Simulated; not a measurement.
# Bi4S4Br4, PBE: a self-consistent calculation at fixed positions

Program: an electronic-structure code (development build), plane waves with its own PAW datasets. The cell is a slab in vacuum. It was generated, and needn't be a real material.

## Input

Lengths are in Å, energies in eV and positions fractional. Keys for the starting density, mixing and convergence are left out.

```yaml
crystal:
  lattice:
    - [8.025897, 0.0, 0.0]
    - [0.148721, -4.1936, 0.0]
    - [0.0, 0.0, 23.15865109]
  atoms:
    - { symbol: Bi, position: [0.149397, 0.218445, 0.68029292] }
    - { symbol: Bi, position: [0.921227, 0.714133, 0.5547891] }
    - { symbol: Bi, position: [0.632822, 0.22939, 0.3202127] }
    - { symbol: Bi, position: [0.367674, 0.704227, 0.45616208] }
    - { symbol: S, position: [0.84213, 0.204684, 0.62760803] }
    - { symbol: S, position: [0.225185, 0.751376, 0.59319993] }
    - { symbol: S, position: [0.29914, 0.256506, 0.37624922] }
    - { symbol: S, position: [0.72263, 0.729734, 0.41113959] }
    - { symbol: Br, position: [0.491149, 0.2053, 0.53500352] }
    - { symbol: Br, position: [0.53735, 0.71243, 0.68542006] }
    - { symbol: Br, position: [0.003546, 0.220505, 0.47493642] }
    - { symbol: Br, position: [0.993174, 0.703723, 0.31457994] }
kpoints:
  mp_grid: { grid: [3, 4, 1], shift: [0.5, 0.5, 0.0] }
magnetization:
  spin_polarized: false
scf:
  occupations: { method: fermi_dirac }
hamiltonian:
  pseudopotentials: { kind: paw }
  xc: pbe
basis:
  ecutwfc: 420
efield:
  axis: 3
  dipole_correction: true
  amplitude: 0.089
```

## Result

- Free energy: -64328.3096 eV per cell, -5360.6925 eV per atom (its zero depends on the PAW datasets)
- Energy extrapolated to zero smearing: -64328.2656 eV per cell
- Valence electrons: 112
- k-points at the start of the run: 6
- Spin: not polarised

Electrons near each atom are the smooth valence density's integral over a sphere (radii in Å: Bi 1.40, S 1.32, Br 1.40). The spheres may overlap, only waves up to 11 Å⁻¹ are summed, and the values aren't ionic charges.

| Atom | Electrons |
|---|---|
| Bi 1 | 12.52 |
| Bi 2 | 12.68 |
| Bi 3 | 12.47 |
| Bi 4 | 12.56 |
| S 5 | 5.16 |
| S 6 | 5.10 |
| S 7 | 5.09 |
| S 8 | 4.95 |
| Br 9 | 6.02 |
| Br 10 | 5.92 |
| Br 11 | 6.05 |
| Br 12 | 5.92 |

Long-wave Fourier components of the smooth valence density, as its integral over the cell times exp(-iG·r), in electrons:

| h k l | d, Å | Re | Im |
|---|---|---|---|
| 0 0 1 | 23.159 | -78.0 | 1.62 |
| 0 0 2 | 11.579 | 12.7 | -2.40 |
| 1 0 0 | 8.021 | 3.00 | -3.73 |
| 0 0 3 | 7.720 | 20.5 | 2.13 |
| 1 0 1 | 7.579 | 8.57 | 15.6 |
| 1 0 -1 | 7.579 | -14.1 | -7.52 |
| 1 0 2 | 6.593 | -3.73 | -21.2 |
| 1 0 -2 | 6.593 | 7.50 | 12.6 |
| 0 0 4 | 5.790 | -5.44 | -1.24 |
| 1 0 3 | 5.562 | -12.3 | 17.4 |
| 1 0 -3 | 5.562 | 11.7 | -10.4 |
| 1 0 4 | 4.694 | 20.1 | -8.77 |
| 1 0 -4 | 4.694 | -23.0 | 4.65 |
| 0 0 5 | 4.632 | -18.5 | 0.20 |

This state isn't known to be the ground state.
